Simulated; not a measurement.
# Ta4B2, PBE: a self-consistent calculation at fixed positions

Program: an electronic-structure code (development build), plane waves with its own PAW datasets. The cell is strained, with displaced atoms. It was generated, and needn't be a real material.

## Input

Lengths are in Å, energies in eV and positions fractional. Keys for the starting density, mixing and convergence are left out.

```yaml
crystal:
  lattice:
    - [-2.827132, 2.79264, 2.3971]
    - [2.823245, -2.805894, 2.408233]
    - [2.856102, 2.834864, -2.412852]
  atoms:
    - { symbol: Ta, position: [0.64035, 0.155566, 0.786331] }
    - { symbol: Ta, position: [0.185703, 0.330031, 0.563951] }
    - { symbol: Ta, position: [0.350576, 0.833247, 0.148289] }
    - { symbol: Ta, position: [0.87004, 0.68535, 0.533129] }
    - { symbol: B, position: [0.316797, 0.300315, 0.052126] }
    - { symbol: B, position: [0.693089, 0.74106, 0.976534] }
kpoints:
  mp_grid: { grid: [5, 5, 5], shift: [0.0, 0.5, 0.0] }
magnetization:
  spin_polarized: false
scf:
  occupations: { method: fermi_dirac }
  lower_state_search: "off"
hamiltonian:
  pseudopotentials: { kind: paw }
  xc: pbe
basis:
  ecutwfc: 420
```

## Result

- Free energy: -40041.0595 eV per cell, -6673.5099 eV per atom (its zero depends on the PAW datasets)
- Energy extrapolated to zero smearing: -40041.0184 eV per cell
- Valence electrons: 58
- k-points at the start of the run: 63
- Spin: not polarised

Electrons near each atom are the smooth valence density's integral over a sphere (radii in Å: Ta 1.40, B 1.15). The spheres may overlap, only waves up to 11 Å⁻¹ are summed, and the values aren't ionic charges.

| Atom | Electrons |
|---|---|
| Ta 1 | 11.71 |
| Ta 2 | 11.89 |
| Ta 3 | 11.79 |
| Ta 4 | 11.67 |
| B 5 | 3.10 |
| B 6 | 3.24 |

Long-wave Fourier components of the smooth valence density, as the integral over the cell of the density times exp(-iG·r), in electrons:

| h k l | d, Å | Re | Im |
|---|---|---|---|
| 0 0 1 | 4.018 | -5.60 | 6.44 |
| 1 -1 0 | 3.977 | -4.65 | -0.60 |
| 1 0 -1 | 3.671 | -3.34 | -2.70 |
| 0 1 0 | 3.666 | 0.80 | 0.74 |
| 0 1 -1 | 3.664 | -3.10 | 3.01 |
| 1 0 0 | 3.644 | -2.64 | -1.82 |
| 1 -1 -1 | 2.840 | -8.84 | 0.89 |
| 1 -1 1 | 2.814 | -8.18 | 2.34 |
| 1 1 -1 | 2.403 | 17.1 | -0.46 |
| 1 0 -2 | 2.253 | 13.6 | -0.62 |
| 0 1 1 | 2.246 | 11.9 | 0.62 |
| 0 1 -2 | 2.245 | -9.21 | 2.01 |
| 1 -2 0 | 2.236 | -12.1 | 0.79 |
| 1 0 1 | 2.235 | -12.4 | 0.00 |

This state isn't known to be the ground state.
